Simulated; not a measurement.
# Mn2Ge2Sn, RPBE: a self-consistent calculation at fixed positions

Program: an electronic-structure code (development build), plane waves with its own PAW datasets. The cell is a known structure type with other elements put in, at an estimated volume. It was generated, and needn't be a real material.

## Input

Lengths are in Å, energies in eV and positions fractional. Keys for the starting density, mixing and convergence are left out.

```yaml
crystal:
  lattice:
    - [0.0, 4.101405, 0.0]
    - [4.101405, 0.0, 0.0]
    - [2.050702, 2.050702, -5.333923]
  atoms:
    - { symbol: Mn, position: [0.75, 0.25, 0.5] }
    - { symbol: Mn, position: [0.25, 0.75, 0.5] }
    - { symbol: Ge, position: [0.381, 0.381, 0.238] }
    - { symbol: Ge, position: [0.619, 0.619, 0.762] }
    - { symbol: Sn, position: [0.0, 0.0, 0.0] }
kpoints:
  mp_grid: { grid: [5, 5, 4], shift: [0.5, 0.5, 0.0] }
magnetization:
  spin_polarized: false
scf:
  occupations: { method: fermi_dirac }
  lower_state_search: "off"
hamiltonian:
  pseudopotentials: { kind: paw }
  xc: rpbe
basis:
  ecutwfc: 420
```

## Result

- Free energy: -22439.0859 eV per cell, -4487.8172 eV per atom (its zero depends on the PAW datasets)
- Energy extrapolated to zero smearing: -22438.9196 eV per cell
- Valence electrons: 72
- k-points at the start of the run: 33
- Spin: not polarised

Electrons near each atom are the smooth valence density's integral over a sphere (radii in Å: Mn 1.40, Ge 1.40, Sn 1.40). The spheres may overlap, only waves up to 11 Å⁻¹ are summed, and the values aren't ionic charges.

| Atom | Electrons |
|---|---|
| Mn 1 | 14.51 |
| Mn 2 | 14.51 |
| Ge 3 | 13.16 |
| Ge 4 | 13.16 |
| Sn 5 | 12.12 |

Long-wave Fourier components of the smooth valence density, as its integral over the cell times exp(-iG·r), in electrons:

| h k l | d, Å | Re | Im |
|---|---|---|---|
| 0 0 1 | 5.334 | -13.2 | 0.00 |
| 0 1 1 | 3.828 | -6.31 | 0.00 |
| 1 0 1 | 3.828 | -6.31 | 0.00 |
| 0 1 0 | 3.828 | -6.31 | 0.00 |
| 1 0 0 | 3.828 | -6.31 | 0.00 |
| 1 1 1 | 2.900 | 6.47 | 0.00 |
| 1 -1 0 | 2.900 | 6.47 | 0.00 |
| 0 1 2 | 2.687 | 18.6 | 0.00 |
| 0 1 -1 | 2.687 | 18.6 | 0.00 |
| 1 0 2 | 2.687 | 18.6 | 0.00 |
| 1 0 -1 | 2.687 | 18.6 | 0.00 |
| 0 0 2 | 2.667 | 8.67 | 0.00 |
| 1 1 0 | 2.548 | 26.8 | 0.00 |
| 1 1 2 | 2.548 | 26.8 | 0.00 |

This state isn't known to be the ground state.
